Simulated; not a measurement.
# FeSnRu2, PBE: a self-consistent calculation at fixed positions

Program: an electronic-structure code (development build), plane waves with its own PAW datasets. The cell is disordered. It was generated, and needn't be a real material.

## Input

Lengths are in Å, energies in eV and positions fractional. Keys for the starting density, mixing and convergence are left out.

```yaml
crystal:
  lattice:
    - [3.636096, 0.177655, 0.460973]
    - [-0.251105, 3.570889, -0.356067]
    - [-0.007016, -0.127706, 4.774402]
  atoms:
    - { symbol: Fe, position: [0.260335, 0.034991, 0.586961] }
    - { symbol: Sn, position: [0.938844, 0.774527, 0.008316] }
    - { symbol: Ru, position: [0.810208, 0.494125, 0.481359] }
    - { symbol: Ru, position: [0.414766, 0.299473, 0.071169] }
kpoints:
  mp_grid: { grid: [5, 5, 4], shift: [0.0, 0.0, 0.5] }
magnetization:
  spin_polarized: false
scf:
  occupations: { method: fermi_dirac }
  lower_state_search: "off"
hamiltonian:
  pseudopotentials: { kind: paw }
  xc: pbe
basis:
  ecutwfc: 420
```

## Result

- Free energy: -22259.0868 eV per cell, -5564.7717 eV per atom (its zero depends on the PAW datasets)
- Energy extrapolated to zero smearing: -22258.9680 eV per cell
- Valence electrons: 62
- k-points at the start of the run: 50
- Spin: not polarised

Electrons near each atom are the smooth valence density's integral over a sphere (radii in Å: Fe 1.40, Sn 1.40, Ru 1.40). The spheres may overlap, only waves up to 11 Å⁻¹ are summed, and the values aren't ionic charges.

| Atom | Electrons |
|---|---|
| Fe 1 | 15.80 |
| Sn 2 | 12.76 |
| Ru 3 | 15.21 |
| Ru 4 | 15.41 |

Long-wave Fourier components of the smooth valence density, as the integral over the cell of the density times exp(-iG·r), in electrons:

| h k l | d, Å | Re | Im |
|---|---|---|---|
| 0 0 1 | 4.704 | -2.07 | -0.47 |
| 1 0 0 | 3.641 | 2.42 | -4.37 |
| 0 1 0 | 3.568 | -0.85 | -4.49 |
| 1 0 1 | 3.062 | 2.11 | 1.80 |
| 0 1 -1 | 3.027 | 0.95 | -6.00 |
| 1 0 -1 | 2.726 | -7.34 | -2.38 |
| 0 1 1 | 2.689 | -3.59 | 9.70 |
| 1 -1 0 | 2.572 | 8.08 | -29.2 |
| 1 1 0 | 2.525 | -8.96 | -2.81 |
| 1 -1 1 | 2.441 | 12.2 | 3.59 |
| 0 0 2 | 2.352 | 22.5 | -13.3 |
| 1 1 -1 | 2.228 | -5.27 | 26.0 |
| 1 1 1 | 2.222 | 8.75 | 25.3 |
| 1 -1 -1 | 2.109 | 6.67 | 5.74 |

This state isn't known to be the ground state. Spin polarisation was switched off, and a magnetic state may lie much lower.
